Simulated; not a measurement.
# Te4Si2Cl2, revPBE: a self-consistent calculation at fixed positions

Program: an electronic-structure code (development build), plane waves with its own PAW datasets. The cell is a known structure type with other elements put in, then strained and with its atoms displaced. It was generated, and needn't be a real material.

## Input

Lengths are in Å, energies in eV and positions fractional. Keys for the starting density, mixing and convergence are left out.

```yaml
crystal:
  lattice:
    - [4.092331, -0.00678, -0.031127]
    - [2.056173, -6.07597, 0.022061]
    - [0.06793, 0.055629, -8.80257]
  atoms:
    - { symbol: Te, position: [0.633109, 0.824336, 0.9496] }
    - { symbol: Te, position: [0.406906, 0.232764, 0.452054] }
    - { symbol: Te, position: [0.42218, 0.179387, 0.063343] }
    - { symbol: Te, position: [0.646511, 0.769716, 0.561124] }
    - { symbol: Si, position: [0.069697, 0.824467, 0.784733] }
    - { symbol: Si, position: [0.921098, 0.146347, 0.241448] }
    - { symbol: Cl, position: [0.83345, 0.332463, 0.76926] }
    - { symbol: Cl, position: [0.164648, 0.666986, 0.237146] }
kpoints:
  mp_grid: { grid: [5, 3, 2], shift: [0.0, 0.5, 0.5] }
magnetization:
  spin_polarized: false
scf:
  occupations: { method: cold, width: 0.0909 }
  lower_state_search: "off"
hamiltonian:
  pseudopotentials: { kind: paw }
  xc: revpbe
basis:
  ecutwfc: 420
```

## Result

- Free energy: -31381.8051 eV per cell, -3922.7256 eV per atom (its zero depends on the PAW datasets)
- Energy extrapolated to zero smearing: -31381.8042 eV per cell
- Valence electrons: 86
- k-points at the start of the run: 15
- Spin: not polarised

Electrons near each atom are the smooth valence density's integral over a sphere (radii in Å: Te 1.40, Si 1.40, Cl 1.28). The spheres may overlap, only waves up to 11 Å⁻¹ are summed, and the values aren't ionic charges.

| Atom | Electrons |
|---|---|
| Te 1 | 14.46 |
| Te 2 | 13.98 |
| Te 3 | 14.36 |
| Te 4 | 13.96 |
| Si 5 | 3.24 |
| Si 6 | 3.10 |
| Cl 7 | 6.12 |
| Cl 8 | 6.12 |

Long-wave Fourier components of the smooth valence density, as its integral over the cell times exp(-iG·r), in electrons:

| h k l | d, Å | Re | Im |
|---|---|---|---|
| 0 0 1 | 8.801 | 2.02 | -0.04 |
| 0 1 0 | 6.072 | 12.3 | 0.09 |
| 0 1 -1 | 5.028 | 18.6 | 1.30 |
| 0 1 1 | 4.969 | -3.49 | 0.20 |
| 0 0 2 | 4.401 | 22.7 | -1.94 |
| 1 1 0 | 3.882 | -29.3 | 7.16 |
| 1 0 0 | 3.874 | -25.9 | 5.96 |
| 0 1 -2 | 3.585 | 9.97 | 0.42 |
| 1 0 1 | 3.570 | -15.6 | 2.33 |
| 1 1 1 | 3.566 | 11.8 | -1.11 |
| 0 1 2 | 3.542 | 13.3 | -0.95 |
| 1 1 -1 | 3.538 | -15.5 | 1.80 |
| 1 0 -1 | 3.522 | 15.0 | -0.89 |
| 0 2 0 | 3.036 | -34.7 | 0.33 |

This state isn't known to be the ground state.
